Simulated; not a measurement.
# WRb2Cl6Ir, r2SCAN: a self-consistent calculation at fixed positions

Program: an electronic-structure code (development build), plane waves with its own PAW datasets. The cell is a crystal's, with a point defect. It was generated, and needn't be a real material.

## Input

Lengths are in Å, energies in eV and positions fractional. Keys for the starting density, mixing and convergence are left out.

```yaml
crystal:
  lattice:
    - [0.024214, 4.911216, 4.87632]
    - [4.980235, -0.037246, 4.93778]
    - [4.948554, 4.940995, -0.005565]
  atoms:
    - { symbol: W, position: [0.017312, 0.996616, 0.002191] }
    - { symbol: Rb, position: [0.256427, 0.267741, 0.264882] }
    - { symbol: Rb, position: [0.745585, 0.769969, 0.764193] }
    - { symbol: Cl, position: [0.226189, 0.753453, 0.776534] }
    - { symbol: Cl, position: [0.780356, 0.2398, 0.756034] }
    - { symbol: Cl, position: [0.748974, 0.222895, 0.25734] }
    - { symbol: Cl, position: [0.230923, 0.785413, 0.253983] }
    - { symbol: Cl, position: [0.771174, 0.787309, 0.231676] }
    - { symbol: Cl, position: [0.269652, 0.208115, 0.7462] }
    - { symbol: Ir, position: [0.53622, 0.554435, 0.423689] }
kpoints:
  mp_grid: { grid: [3, 3, 3], shift: [0.0, 0.0, 0.0] }
magnetization:
  spin_polarized: false
scf:
  occupations: { method: cold, width: 0.0897 }
  lower_state_search: "off"
hamiltonian:
  pseudopotentials: { kind: paw }
  xc: r2scan
basis:
  ecutwfc: 500
```

## Result

- Free energy: -35411.1435 eV per cell, -3541.1143 eV per atom (its zero depends on the PAW datasets)
- Energy extrapolated to zero smearing: -35411.1393 eV per cell
- Valence electrons: 91
- k-points at the start of the run: 14
- Spin: not polarised

Electrons near each atom are the smooth valence density's integral over a sphere (radii in Å: W 1.40, Rb 1.40, Cl 1.28, Ir 1.40). The spheres may overlap, only waves up to 11 Å⁻¹ are summed, and the values aren't ionic charges.

| Atom | Electrons |
|---|---|
| W 1 | 12.76 |
| Rb 2 | 7.46 |
| Rb 3 | 7.46 |
| Cl 4 | 6.34 |
| Cl 5 | 6.31 |
| Cl 6 | 6.35 |
| Cl 7 | 6.42 |
| Cl 8 | 6.52 |
| Cl 9 | 6.35 |
| Ir 10 | 15.82 |

Long-wave Fourier components of the smooth valence density, as its integral over the cell times exp(-iG·r), in electrons:

| h k l | d, Å | Re | Im |
|---|---|---|---|
| 0 1 0 | 5.749 | 3.45 | 5.07 |
| 0 0 1 | 5.700 | -0.23 | -6.84 |
| 1 1 1 | 5.692 | 0.85 | 0.01 |
| 1 0 0 | 5.654 | -0.63 | 2.07 |
| 0 1 1 | 4.952 | 22.3 | 4.73 |
| 1 0 1 | 4.944 | 22.2 | 3.17 |
| 1 1 0 | 4.909 | 20.6 | -5.16 |
| 0 1 -1 | 3.508 | 17.9 | -5.98 |
| 1 2 1 | 3.506 | 20.5 | -11.4 |
| 1 -1 0 | 3.501 | 21.2 | -0.26 |
| 1 1 2 | 3.497 | 19.9 | 2.59 |
| 1 0 -1 | 3.467 | 18.5 | -7.25 |
| 2 1 1 | 3.460 | 20.6 | -3.53 |
| 0 2 1 | 2.998 | 0.56 | 2.11 |

This state isn't known to be the ground state.
